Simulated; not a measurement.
# Th4Zn2, PBE0: a self-consistent calculation at fixed positions

Program: an electronic-structure code (development build), plane waves with its own PAW datasets. The cell matches entry 2311002 of the Crystallography Open Database, at 0.990 times its volume per atom.

## Input

Lengths are in Å, energies in eV and positions fractional. Keys for the starting density, mixing and convergence are left out.

```yaml
crystal:
  lattice:
    - [0.0, 0.0, 5.621933]
    - [3.787828, -3.787828, 2.810967]
    - [3.787828, 3.787828, -2.810967]
  atoms:
    - { symbol: Th, position: [0.667, 0.5, 0.834] }
    - { symbol: Th, position: [0.167, 0.166, 0.5] }
    - { symbol: Th, position: [0.333, 0.5, 0.166] }
    - { symbol: Th, position: [0.833, 0.834, 0.5] }
    - { symbol: Zn, position: [0.25, 0.0, 0.0] }
    - { symbol: Zn, position: [0.75, 0.0, 0.0] }
kpoints:
  mp_grid: { grid: [3, 2, 2], shift: [0, 0, 0] }
magnetization:
  spin_polarized: false
scf:
  occupations: { method: fermi_dirac }
hamiltonian:
  pseudopotentials: { kind: paw }
  xc: pbe0
basis:
  ecutwfc: 420
```

## Result

The hybrid ran on the mesh above. Its free energy and density were then corrected to a 4×4×4 mesh, by adding the change that a PBE run showed between the two meshes.

- Free energy: -59568.4178 eV per cell, -9928.0696 eV per atom (its zero depends on the PAW datasets)
- Valence electrons: 72
- k-points at the start of the run: 6
- Spin: not polarised

Electrons near each atom are the smooth valence density's integral over a sphere (radii in Å: Th 1.40, Zn 1.40). The spheres may overlap, only waves up to 11 Å⁻¹ are summed, and the values aren't ionic charges.

| Atom | Electrons |
|---|---|
| Th 1 | 8.55 |
| Th 2 | 8.55 |
| Th 3 | 8.55 |
| Th 4 | 8.55 |
| Zn 5 | 11.44 |
| Zn 6 | 11.44 |

Long-wave Fourier components of the smooth valence density, as its integral over the cell times exp(-iG·r), in electrons:

| h k l | d, Å | Re | Im |
|---|---|---|---|
| 0 0 1 | 5.357 | 13.1 | 0.00 |
| 0 1 0 | 5.357 | 13.1 | 0.00 |
| 0 1 -1 | 3.788 | 7.70 | 0.00 |
| 0 1 1 | 3.788 | 7.72 | 0.00 |
| 1 0 1 | 2.902 | -10.3 | 0.00 |
| 1 1 1 | 2.902 | 10.3 | 0.00 |
| 1 1 -2 | 2.902 | -10.3 | 0.00 |
| 1 2 0 | 2.902 | -10.3 | 0.00 |
| 1 2 -1 | 2.902 | 10.3 | 0.00 |
| 1 -1 0 | 2.902 | 10.3 | 0.00 |
| 1 0 -2 | 2.902 | 10.3 | 0.00 |
| 1 -1 -1 | 2.902 | -10.3 | 0.00 |
| 2 1 -1 | 2.811 | -3.68 | 0.00 |
| 0 0 2 | 2.678 | 18.6 | 0.00 |

This state isn't known to be the ground state.
